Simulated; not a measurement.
# AuCs4, r2SCAN: a self-consistent calculation at fixed positions

Program: an electronic-structure code (development build), plane waves with its own PAW datasets. The system is an isolated atom, molecule or cluster in a periodic box.

## Input

Lengths are in Å, energies in eV and positions fractional. Keys for the starting density, mixing and convergence are left out.

```yaml
crystal:
  lattice:
    - [13.773757, 0.0, 0.0]
    - [0.0, 15.81646, 0.0]
    - [0.0, 0.0, 14.363376]
  atoms:
    - { symbol: Au, position: [0.603984797, 0.49641098, 0.499373618] }
    - { symbol: Cs, position: [0.36268424, 0.451090038, 0.600312051] }
    - { symbol: Cs, position: [0.559875563, 0.315843399, 0.652204023] }
    - { symbol: Cs, position: [0.404729653, 0.642604227, 0.441397851] }
    - { symbol: Cs, position: [0.63731576, 0.684156601, 0.347795977] }
kpoints:
  mp_grid: { grid: [1, 1, 1], shift: [0.0, 0.0, 0.0] }
magnetization:
  spin_polarized: false
scf:
  occupations: { method: gaussian, width: 0.0121 }
  lower_state_search: "off"
hamiltonian:
  pseudopotentials: { kind: paw }
  xc: r2scan
total_charge: -1
basis:
  ecutwfc: 500
```

## Result

- Free energy: -35905.5609 eV per cell, -7181.1122 eV per atom (its zero depends on the PAW datasets)
- Energy extrapolated to zero smearing: -35905.5609 eV per cell
- Valence electrons: 56
- k-points at the start of the run: 1
- Spin: not polarised

Electrons near each atom are the smooth valence density's integral over a sphere (radii in Å: Au 1.40, Cs 1.40). The spheres may overlap, only waves up to 11 Å⁻¹ are summed, and the values aren't ionic charges.

| Atom | Electrons |
|---|---|
| Au 1 | 17.78 |
| Cs 2 | 6.67 |
| Cs 3 | 6.66 |
| Cs 4 | 6.67 |
| Cs 5 | 6.66 |

Long-wave Fourier components of the smooth valence density, as its integral over the cell times exp(-iG·r), in electrons:

| h k l | d, Å | Re | Im |
|---|---|---|---|
| 0 1 0 | 15.816 | -39.2 | 3.69 |
| 0 0 1 | 14.363 | -43.3 | 1.88 |
| 1 0 0 | 13.774 | -40.7 | 9.52 |
| 0 1 1 | 10.633 | 48.8 | -6.17 |
| 0 1 -1 | 10.633 | 17.1 | -0.80 |
| 1 1 0 | 10.387 | 27.7 | -7.41 |
| 1 -1 0 | 10.387 | 29.7 | -4.99 |
| 1 0 1 | 9.941 | 36.5 | -9.66 |
| 1 0 -1 | 9.941 | 27.3 | -4.86 |
| 1 1 1 | 8.417 | -39.5 | 14.0 |
| 1 1 -1 | 8.417 | -9.89 | 1.99 |
| 1 -1 1 | 8.417 | -15.7 | 2.22 |
| 1 -1 -1 | 8.417 | -32.4 | 6.20 |
| 0 2 0 | 7.908 | 12.2 | -2.02 |

This state isn't known to be the ground state.
